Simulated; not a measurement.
# Cl8ReI3, r2SCAN +U: a self-consistent calculation at fixed positions

Program: an electronic-structure code (development build), plane waves with its own PAW datasets. The cell is a known structure type with other elements put in, then strained and with its atoms displaced. It was generated, and needn't be a real material.

## Input

Lengths are in Å, energies in eV and positions fractional. Keys for the starting density, mixing and convergence are left out.

```yaml
crystal:
  lattice:
    - [7.039024, -0.001878, -0.021804]
    - [1.032223, 6.91831, -0.141696]
    - [0.941667, -0.073647, 7.885245]
  atoms:
    - { symbol: Cl, position: [0.492248, 0.264172, 0.920205] }
    - { symbol: Cl, position: [0.505294, 0.763294, 0.076561] }
    - { symbol: Cl, position: [0.840763, 0.223544, 0.48162] }
    - { symbol: Cl, position: [0.15782, 0.797296, 0.509763] }
    - { symbol: Cl, position: [0.722311, 0.695299, 0.437213] }
    - { symbol: Cl, position: [0.270471, 0.284452, 0.559566] }
    - { symbol: Re, position: [0.986014, 0.503472, 0.491006] }
    - { symbol: I, position: [0.992241, 0.96777, 0.995826] }
    - { symbol: I, position: [0.652041, 0.222827, 0.169778] }
    - { symbol: I, position: [0.356344, 0.75427, 0.834009] }
    - { symbol: Cl, position: [0.102242, 0.463208, 0.200142] }
    - { symbol: Cl, position: [0.910827, 0.547763, 0.803047] }
kpoints:
  mp_grid: { grid: [3, 3, 3], shift: [0.5, 0.5, 0.5] }
magnetization:
  spin_polarized: false
scf:
  occupations: { method: methfessel_paxton, width: 0.0473 }
  lower_state_search: "off"
hamiltonian:
  pseudopotentials: { kind: paw }
  xc: r2scan
  hubbard:
    projectors: all-electron-ortho-atomic
    sites: [{ species: Re, l: d, u_eff: 3.23 }]
basis:
  ecutwfc: 500
```

## Result

- Free energy: -42134.3298 eV per cell, -3511.1941 eV per atom (its zero depends on the PAW datasets)
- Energy extrapolated to zero smearing: -42134.3298 eV per cell
- Valence electrons: 122
- k-points at the start of the run: 14
- Spin: not polarised

Electrons near each atom are the smooth valence density's integral over a sphere (radii in Å: Cl 1.28, Re 1.40, I 1.40). The spheres may overlap, only waves up to 11 Å⁻¹ are summed, and the values aren't ionic charges.

| Atom | Electrons |
|---|---|
| Cl 1 | 6.15 |
| Cl 2 | 6.20 |
| Cl 3 | 6.20 |
| Cl 4 | 6.14 |
| Cl 5 | 6.27 |
| Cl 6 | 6.17 |
| Re 7 | 13.39 |
| I 8 | 14.95 |
| I 9 | 14.92 |
| I 10 | 14.96 |
| Cl 11 | 6.19 |
| Cl 12 | 6.16 |

Eigenvalues of the Hubbard occupation matrices (for one spin):

- Re 7 5d: 0.33 0.35 0.45 0.48 0.98

Long-wave Fourier components of the smooth valence density, as its integral over the cell times exp(-iG·r), in electrons:

| h k l | d, Å | Re | Im |
|---|---|---|---|
| 0 0 1 | 7.885 | 8.20 | -0.85 |
| 0 1 0 | 6.917 | -7.70 | 3.45 |
| 1 0 0 | 6.913 | 12.9 | 1.70 |
| 1 0 1 | 5.534 | 0.99 | -0.94 |
| 1 1 0 | 5.303 | 11.6 | 2.95 |
| 0 1 -1 | 5.277 | 42.0 | 4.26 |
| 0 1 1 | 5.126 | 5.15 | 2.69 |
| 1 0 -1 | 4.917 | -34.6 | 0.33 |
| 1 -1 0 | 4.560 | -23.3 | -2.01 |
| 1 1 1 | 4.547 | 40.2 | 6.99 |
| 1 1 -1 | 4.267 | 16.5 | 4.19 |
| 1 -1 1 | 4.126 | 8.81 | 4.00 |
| 0 0 2 | 3.942 | 23.2 | 2.96 |
| 1 -1 -1 | 3.791 | 7.94 | -1.39 |

This state isn't known to be the ground state.
